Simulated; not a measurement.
# BaAsP2O8, a composed functional: a self-consistent calculation at fixed positions

Program: an electronic-structure code (development build), plane waves with its own PAW datasets. The cell is a known structure type with other elements put in, at an estimated volume. It was generated, and needn't be a real material.

## Input

Lengths are in Å, energies in eV and positions fractional. Keys for the starting density, mixing and convergence are left out.

```yaml
crystal:
  lattice:
    - [4.208362, 2.703941, 0.0]
    - [4.208362, -2.703941, 0.0]
    - [0.667352, 0.0, -7.983988]
  atoms:
    - { symbol: Ba, position: [0.0, 0.0, 0.0] }
    - { symbol: As, position: [0.0, 0.0, 0.5] }
    - { symbol: P, position: [0.6294, 0.6294, 0.7101] }
    - { symbol: P, position: [0.3706, 0.3706, 0.2899] }
    - { symbol: O, position: [0.2852, 0.7632, 0.6877] }
    - { symbol: O, position: [0.2368, 0.7148, 0.3123] }
    - { symbol: O, position: [0.7148, 0.2368, 0.3123] }
    - { symbol: O, position: [0.7632, 0.2852, 0.6877] }
    - { symbol: O, position: [0.7652, 0.7652, 0.5608] }
    - { symbol: O, position: [0.2348, 0.2348, 0.4392] }
    - { symbol: O, position: [0.6862, 0.6862, 0.8878] }
    - { symbol: O, position: [0.3138, 0.3138, 0.1122] }
kpoints:
  mp_grid: { grid: [4, 4, 3], shift: [0.5, 0.5, 0.5] }
magnetization:
  spin_polarized: false
scf:
  occupations: { method: fermi_dirac, width: 0.0637 }
  lower_state_search: "off"
hamiltonian:
  pseudopotentials: { kind: paw }
  xc: { exchange: { rpbe: 0.33, b88: 0.67 }, correlation: pbesol }
basis:
  ecutwfc: 420
```

## Result

- Free energy: -16939.4154 eV per cell, -1411.6180 eV per atom (its zero depends on the PAW datasets)
- Energy extrapolated to zero smearing: -16939.3960 eV per cell
- Valence electrons: 83
- k-points at the start of the run: 16
- Spin: not polarised

Electrons near each atom are the smooth valence density's integral over a sphere (radii in Å: Ba 1.40, As 1.40, P 1.39, O 0.95). The spheres may overlap, only waves up to 11 Å⁻¹ are summed, and the values aren't ionic charges.

| Atom | Electrons |
|---|---|
| Ba 1 | 7.30 |
| As 2 | 14.10 |
| P 3 | 9.03 |
| P 4 | 9.03 |
| O 5 | 5.83 |
| O 6 | 5.83 |
| O 7 | 5.83 |
| O 8 | 5.83 |
| O 9 | 5.84 |
| O 10 | 5.84 |
| O 11 | 5.84 |
| O 12 | 5.84 |

Long-wave Fourier components of the smooth valence density, as its integral over the cell times exp(-iG·r), in electrons:

| h k l | d, Å | Re | Im |
|---|---|---|---|
| 0 0 1 | 7.984 | -18.4 | 0.00 |
| 0 1 0 | 4.545 | 9.23 | 0.00 |
| 1 0 0 | 4.545 | 9.23 | 0.00 |
| 1 1 0 | 4.194 | 19.0 | 0.00 |
| 0 1 1 | 4.029 | -22.5 | 0.00 |
| 1 0 1 | 4.029 | -22.5 | 0.00 |
| 0 0 2 | 3.992 | 6.69 | 0.00 |
| 0 1 -1 | 3.875 | 4.60 | 0.00 |
| 1 0 -1 | 3.875 | 4.60 | 0.00 |
| 1 1 1 | 3.847 | 4.50 | 0.00 |
| 1 1 -1 | 3.592 | -22.9 | 0.00 |
| 0 1 2 | 3.069 | 15.3 | 0.00 |
| 1 0 2 | 3.069 | 15.3 | 0.00 |
| 1 1 2 | 3.020 | -3.78 | 0.00 |

This state isn't known to be the ground state.
